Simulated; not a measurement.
# I6Cs2Pt, r2SCAN: a self-consistent calculation at fixed positions

Program: an electronic-structure code (development build), plane waves with its own PAW datasets. The cell is strained, with displaced atoms. It was generated, and needn't be a real material.

## Input

Lengths are in Å, energies in eV and positions fractional. Keys for the starting density, mixing and convergence are left out.

```yaml
crystal:
  lattice:
    - [-0.089032, 5.788976, 5.72801]
    - [5.765698, -0.039477, 5.678455]
    - [5.796218, 5.76994, -0.069997]
  atoms:
    - { symbol: I, position: [0.756576, 0.23953, 0.240422] }
    - { symbol: I, position: [0.227487, 0.764375, 0.240808] }
    - { symbol: I, position: [0.232996, 0.773227, 0.758805] }
    - { symbol: I, position: [0.756241, 0.251486, 0.782] }
    - { symbol: I, position: [0.222261, 0.229692, 0.764678] }
    - { symbol: I, position: [0.778907, 0.747246, 0.232305] }
    - { symbol: Cs, position: [0.247113, 0.240581, 0.267714] }
    - { symbol: Cs, position: [0.767562, 0.771914, 0.743423] }
    - { symbol: Pt, position: [0.974169, 0.991711, 0.021444] }
kpoints:
  mp_grid: { grid: [3, 3, 3], shift: [0.5, 0.5, 0.0] }
magnetization:
  spin_polarized: false
scf:
  occupations: { method: fermi_dirac }
  lower_state_search: "off"
hamiltonian:
  pseudopotentials: { kind: paw }
  xc: r2scan
basis:
  ecutwfc: 500
```

## Result

- Free energy: -69085.1692 eV per cell, -7676.1299 eV per atom (its zero depends on the PAW datasets)
- Energy extrapolated to zero smearing: -69085.1636 eV per cell
- Valence electrons: 138
- k-points at the start of the run: 14
- Spin: not polarised

Electrons near each atom are the smooth valence density's integral over a sphere (radii in Å: I 1.40, Cs 1.40, Pt 1.40). The spheres may overlap, only waves up to 11 Å⁻¹ are summed, and the values aren't ionic charges.

| Atom | Electrons |
|---|---|
| I 1 | 15.07 |
| I 2 | 15.08 |
| I 3 | 15.06 |
| I 4 | 15.10 |
| I 5 | 15.08 |
| I 6 | 15.15 |
| Cs 7 | 6.68 |
| Cs 8 | 6.68 |
| Pt 9 | 16.94 |

Long-wave Fourier components of the smooth valence density, as the integral over the cell of the density times exp(-iG·r), in electrons:

| h k l | d, Å | Re | Im |
|---|---|---|---|
| 1 0 0 | 6.743 | 27.1 | 2.68 |
| 0 0 1 | 6.714 | 23.6 | -2.32 |
| 0 1 0 | 6.666 | 23.4 | 0.70 |
| 1 1 1 | 6.606 | 26.8 | 1.30 |
| 0 1 1 | 5.824 | 31.6 | -0.39 |
| 1 0 1 | 5.799 | 32.2 | 3.24 |
| 1 1 0 | 5.737 | 32.2 | 2.26 |
| 1 -1 0 | 4.130 | -1.89 | -4.81 |
| 1 0 -1 | 4.130 | -2.06 | 6.50 |
| 1 1 2 | 4.089 | -0.94 | 3.42 |
| 0 1 -1 | 4.086 | -2.15 | -0.70 |
| 2 1 1 | 4.071 | -0.91 | 1.05 |
| 1 2 1 | 4.046 | -2.06 | -5.25 |
| 1 -1 -1 | 3.535 | 11.3 | 2.17 |

This state isn't known to be the ground state.
